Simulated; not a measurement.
# Ag4Y4, a composed functional: a self-consistent calculation at fixed positions

Program: an electronic-structure code (development build), plane waves with its own PAW datasets. The cell is strained, with displaced atoms. It was generated, and needn't be a real material.

## Input

Lengths are in Å, energies in eV and positions fractional. Keys for the starting density, mixing and convergence are left out.

```yaml
crystal:
  lattice:
    - [7.115321, 3.525612, 0.020731]
    - [-0.016577, 7.084378, 0.001116]
    - [0.010086, 0.000558, 3.504334]
  atoms:
    - { symbol: Ag, position: [0.008201, 0.944625, 0.972876] }
    - { symbol: Ag, position: [0.988801, 0.519128, 0.975476] }
    - { symbol: Ag, position: [0.5216, 0.219286, 0.007071] }
    - { symbol: Ag, position: [0.495752, 0.737771, 0.981695] }
    - { symbol: "Y", position: [0.229605, 0.124647, 0.468208] }
    - { symbol: "Y", position: [0.240307, 0.625511, 0.483794] }
    - { symbol: "Y", position: [0.764971, 0.383102, 0.48589] }
    - { symbol: "Y", position: [0.756384, 0.818436, 0.380071] }
kpoints:
  mp_grid: { grid: [3, 3, 5], shift: [0.5, 0.0, 0.0] }
magnetization:
  spin_polarized: false
scf:
  occupations: { method: fermi_dirac }
  lower_state_search: "off"
hamiltonian:
  pseudopotentials: { kind: paw }
  xc: { exchange: { b88: 0.36, rpbe: 0.64 }, correlation: lda }
basis:
  ecutwfc: 420
```

## Result

- Free energy: -46229.3910 eV per cell, -5778.6739 eV per atom (its zero depends on the PAW datasets)
- Energy extrapolated to zero smearing: -46229.2968 eV per cell
- Valence electrons: 120
- k-points at the start of the run: 23
- Spin: not polarised

Electrons near each atom are the smooth valence density's integral over a sphere (radii in Å: Ag 1.40, Y 1.40). The spheres may overlap, only waves up to 11 Å⁻¹ are summed, and the values aren't ionic charges.

| Atom | Electrons |
|---|---|
| Ag 1 | 18.29 |
| Ag 2 | 18.44 |
| Ag 3 | 18.15 |
| Ag 4 | 18.29 |
| Y 5 | 8.89 |
| Y 6 | 8.98 |
| Y 7 | 8.96 |
| Y 8 | 9.11 |

Long-wave Fourier components of the smooth valence density, as the integral over the cell of the density times exp(-iG·r), in electrons:

| h k l | d, Å | Re | Im |
|---|---|---|---|
| 1 0 0 | 7.123 | 3.12 | 2.31 |
| 0 1 0 | 6.355 | -1.82 | 10.4 |
| 1 1 0 | 6.332 | -2.08 | 2.40 |
| 1 -1 0 | 3.953 | -3.39 | -9.59 |
| 2 1 0 | 3.936 | -1.54 | -0.04 |
| 2 0 0 | 3.562 | 31.2 | -3.20 |
| 1 2 0 | 3.542 | 29.3 | 8.30 |
| 0 0 1 | 3.504 | 32.8 | -1.17 |
| 0 2 0 | 3.178 | -5.45 | -3.05 |
| 2 2 0 | 3.166 | -2.37 | 2.90 |
| 1 0 1 | 3.151 | 0.82 | 5.93 |
| 1 0 -1 | 3.137 | -4.59 | 0.06 |
| 0 1 -1 | 3.072 | 3.51 | 7.54 |
| 1 1 1 | 3.070 | 2.13 | 10.7 |

This state isn't known to be the ground state.
